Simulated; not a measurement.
# Si4Lu2Pt4, PBE: a self-consistent calculation at fixed positions

Program: an electronic-structure code (development build), plane waves with its own PAW datasets. The cell is strained, with displaced atoms. It was generated, and needn't be a real material.

## Input

Lengths are in Å, energies in eV and positions fractional. Keys for the starting density, mixing and convergence are left out.

```yaml
crystal:
  lattice:
    - [-1.82339, 6.416623, 5.144773]
    - [4.002843, 0.011398, 0.132625]
    - [1.846186, 2.08222, -5.065348]
  atoms:
    - { symbol: Si, position: [0.191086, 0.383306, 0.440144] }
    - { symbol: Si, position: [0.681514, 0.358411, 0.954355] }
    - { symbol: Si, position: [0.308309, 0.631353, 0.079403] }
    - { symbol: Si, position: [0.823378, 0.629685, 0.559665] }
    - { symbol: Lu, position: [0.999616, 0.025587, 0.986685] }
    - { symbol: Lu, position: [0.487923, 0.979549, 0.508116] }
    - { symbol: Pt, position: [0.379908, 0.22358, 0.85652] }
    - { symbol: Pt, position: [0.878129, 0.256691, 0.383133] }
    - { symbol: Pt, position: [0.11014, 0.747216, 0.604114] }
    - { symbol: Pt, position: [0.628867, 0.774736, 0.129429] }
kpoints:
  mp_grid: { grid: [3, 5, 4], shift: [0.5, 0.5, 0.5] }
magnetization:
  spin_polarized: false
scf:
  occupations: { method: fermi_dirac }
  lower_state_search: "off"
hamiltonian:
  pseudopotentials: { kind: paw }
  xc: pbe
basis:
  ecutwfc: 420
```

## Result

- Free energy: -82108.1478 eV per cell, -8210.8148 eV per atom (its zero depends on the PAW datasets)
- Energy extrapolated to zero smearing: -82108.0661 eV per cell
- Valence electrons: 138
- k-points at the start of the run: 30
- Spin: not polarised

Electrons near each atom are the smooth valence density's integral over a sphere (radii in Å: Si 1.40, Lu 1.40, Pt 1.40). The spheres may overlap, only waves up to 11 Å⁻¹ are summed, and the values aren't ionic charges.

| Atom | Electrons |
|---|---|
| Si 1 | 3.97 |
| Si 2 | 3.94 |
| Si 3 | 3.56 |
| Si 4 | 4.07 |
| Lu 5 | 22.75 |
| Lu 6 | 22.76 |
| Pt 7 | 17.26 |
| Pt 8 | 17.36 |
| Pt 9 | 17.35 |
| Pt 10 | 17.31 |

Long-wave Fourier components of the smooth valence density, as its integral over the cell times exp(-iG·r), in electrons:

| h k l | d, Å | Re | Im |
|---|---|---|---|
| 1 0 0 | 7.905 | 1.37 | -0.37 |
| 0 0 1 | 5.289 | -3.57 | 2.35 |
| 1 0 -1 | 5.143 | -17.4 | 3.24 |
| 2 0 0 | 3.953 | 36.9 | 3.37 |
| 1 0 1 | 3.902 | 31.5 | 2.22 |
| 0 1 0 | 3.809 | 36.6 | -0.55 |
| 2 0 -1 | 3.730 | 1.23 | -8.86 |
| 1 -1 -1 | 3.647 | 28.7 | 1.70 |
| 1 -1 0 | 3.587 | -3.18 | 2.71 |
| 0 1 1 | 3.529 | 6.17 | -2.27 |
| 1 1 0 | 3.295 | -3.73 | -5.31 |
| 2 -1 -1 | 3.130 | 4.28 | 2.56 |
| 1 1 1 | 2.918 | -4.13 | -0.78 |
| 2 -1 0 | 2.904 | -4.55 | 2.57 |

This state isn't known to be the ground state.
